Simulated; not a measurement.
# Lu3LaTl2, a composed functional: a self-consistent calculation at fixed positions

Program: an electronic-structure code (development build), plane waves with its own PAW datasets. The cell is a known structure type with other elements put in, at an estimated volume. It was generated, and needn't be a real material.

## Input

Lengths are in Å, energies in eV and positions fractional. Keys for the starting density, mixing and convergence are left out.

```yaml
crystal:
  lattice:
    - [5.128851, 0.0, 0.0]
    - [-2.564425, 4.44172, 0.0]
    - [0.0, 0.0, 8.229618]
  atoms:
    - { symbol: Lu, position: [0.3333, 0.6667, 0.646] }
    - { symbol: Lu, position: [0.6667, 0.3333, 0.354] }
    - { symbol: Lu, position: [0.0, 0.0, 0.5] }
    - { symbol: La, position: [0.0, 0.0, 0.0] }
    - { symbol: Tl, position: [0.3333, 0.6667, 0.25575] }
    - { symbol: Tl, position: [0.6667, 0.3333, 0.74425] }
kpoints:
  mp_grid: { grid: [4, 4, 3], shift: [0.0, 0.0, 0.5] }
magnetization:
  spin_polarized: false
scf:
  occupations: { method: fermi_dirac }
  lower_state_search: "off"
hamiltonian:
  pseudopotentials: { kind: paw }
  xc: { exchange: r2scan, correlation: pbe }
basis:
  ecutwfc: 500
```

## Result

- Free energy: -73402.8128 eV per cell, -12233.8021 eV per atom (its zero depends on the PAW datasets)
- Energy extrapolated to zero smearing: -73402.7354 eV per cell
- Valence electrons: 112
- k-points at the start of the run: 17
- Spin: not polarised

Electrons near each atom are the smooth valence density's integral over a sphere (radii in Å: Lu 1.40, La 1.40, Tl 1.40). The spheres may overlap, only waves up to 11 Å⁻¹ are summed, and the values aren't ionic charges.

| Atom | Electrons |
|---|---|
| Lu 1 | 22.83 |
| Lu 2 | 22.83 |
| Lu 3 | 22.86 |
| La 4 | 8.04 |
| Tl 5 | 11.44 |
| Tl 6 | 11.44 |

Long-wave Fourier components of the smooth valence density, as its integral over the cell times exp(-iG·r), in electrons:

| h k l | d, Å | Re | Im |
|---|---|---|---|
| 0 0 1 | 8.230 | -43.5 | 0.00 |
| 0 1 0 | 4.442 | -3.10 | 0.00 |
| 1 0 0 | 4.442 | -3.10 | 0.00 |
| 1 -1 0 | 4.442 | -3.14 | 0.00 |
| 0 0 2 | 4.115 | -2.71 | 0.00 |
| 0 1 1 | 3.909 | -13.1 | 0.00 |
| 0 1 -1 | 3.909 | 9.78 | 0.00 |
| 1 0 1 | 3.909 | 9.78 | 0.00 |
| 1 0 -1 | 3.909 | -13.1 | 0.00 |
| 1 -1 1 | 3.909 | -13.1 | 0.00 |
| 1 -1 -1 | 3.909 | 9.78 | 0.00 |
| 0 1 2 | 3.019 | 60.3 | 0.00 |
| 0 1 -2 | 3.019 | 4.46 | 0.00 |
| 1 0 2 | 3.019 | 4.46 | 0.00 |

This state isn't known to be the ground state.
